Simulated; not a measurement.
# Cl2N2Ti2, HSE06: a self-consistent calculation at fixed positions

Program: an electronic-structure code (development build), plane waves with its own PAW datasets. The cell is strained, with displaced atoms. It was generated, and needn't be a real material.

## Input

Lengths are in Å, energies in eV and positions fractional. Keys for the starting density, mixing and convergence are left out.

```yaml
crystal:
  lattice:
    - [3.85966, -0.042911, -0.005074]
    - [-0.035511, 3.177633, -0.056593]
    - [-0.010057, -0.135542, 7.284275]
  atoms:
    - { symbol: Cl, position: [0.007771, 0.002543, 0.345482], spin: 0.0 }
    - { symbol: Cl, position: [0.525055, 0.51328, 0.676464], spin: 0.0 }
    - { symbol: "N", position: [0.010538, 0.037434, 0.936562], spin: 0.0 }
    - { symbol: "N", position: [0.505459, 0.499497, 0.03352], spin: 0.0 }
    - { symbol: Ti, position: [0.011806, 0.524872, 0.085211], spin: 1.0 }
    - { symbol: Ti, position: [0.508286, 0.006907, 0.907188], spin: 1.0 }
kpoints:
  mp_grid: { grid: [3, 3, 2], shift: [0, 0, 0] }
magnetization:
  spin_polarized: true
scf:
  occupations: { method: fermi_dirac, width: 0.1141 }
hamiltonian:
  pseudopotentials: { kind: paw }
  xc: hse06
basis:
  ecutwfc: 420
```

## Result

The hybrid ran on the mesh above. Its free energy and density were then corrected to a 5×6×3 mesh, by adding the change that a PBE run showed between the two meshes.

- Free energy: -7934.7763 eV per cell, -1322.4627 eV per atom (its zero depends on the PAW datasets)
- Valence electrons: 48
- k-points at the start of the run: 10
- Spin: collinear, with every site's spin moment under 0.01 μB

Electrons near each atom are the smooth valence density's integral over a sphere (radii in Å: Cl 1.28, N 1.02, Ti 1.40). The spheres may overlap, only waves up to 11 Å⁻¹ are summed, and the values aren't ionic charges.

| Atom | Electrons |
|---|---|
| Cl 1 | 6.27 |
| Cl 2 | 6.38 |
| N 3 | 5.21 |
| N 4 | 5.31 |
| Ti 5 | 11.95 |
| Ti 6 | 12.52 |

Long-wave Fourier components of the smooth valence density, as its integral over the cell times exp(-iG·r), in electrons:

| h k l | d, Å | Re | Im |
|---|---|---|---|
| 0 0 1 | 7.281 | 20.8 | 1.73 |
| 1 0 0 | 3.859 | -0.02 | 0.18 |
| 0 0 2 | 3.640 | 9.29 | 2.21 |
| 1 0 -1 | 3.414 | 0.58 | 12.6 |
| 1 0 1 | 3.405 | -1.70 | -13.5 |
| 0 1 0 | 3.175 | 0.01 | 0.25 |
| 0 1 -1 | 2.950 | -1.51 | -3.64 |
| 0 1 1 | 2.873 | -0.03 | 3.33 |
| 1 0 -2 | 2.652 | 0.60 | 2.89 |
| 1 0 2 | 2.644 | 0.46 | -3.66 |
| 1 -1 0 | 2.479 | -1.20 | -0.33 |
| 0 1 -2 | 2.437 | -2.30 | -18.3 |
| 0 0 3 | 2.427 | 6.99 | -0.10 |
| 1 1 0 | 2.425 | -1.34 | 0.26 |

This state isn't known to be the ground state. A hybrid can settle in a wrong state on a partly filled d or f shell, so these values are doubtful.
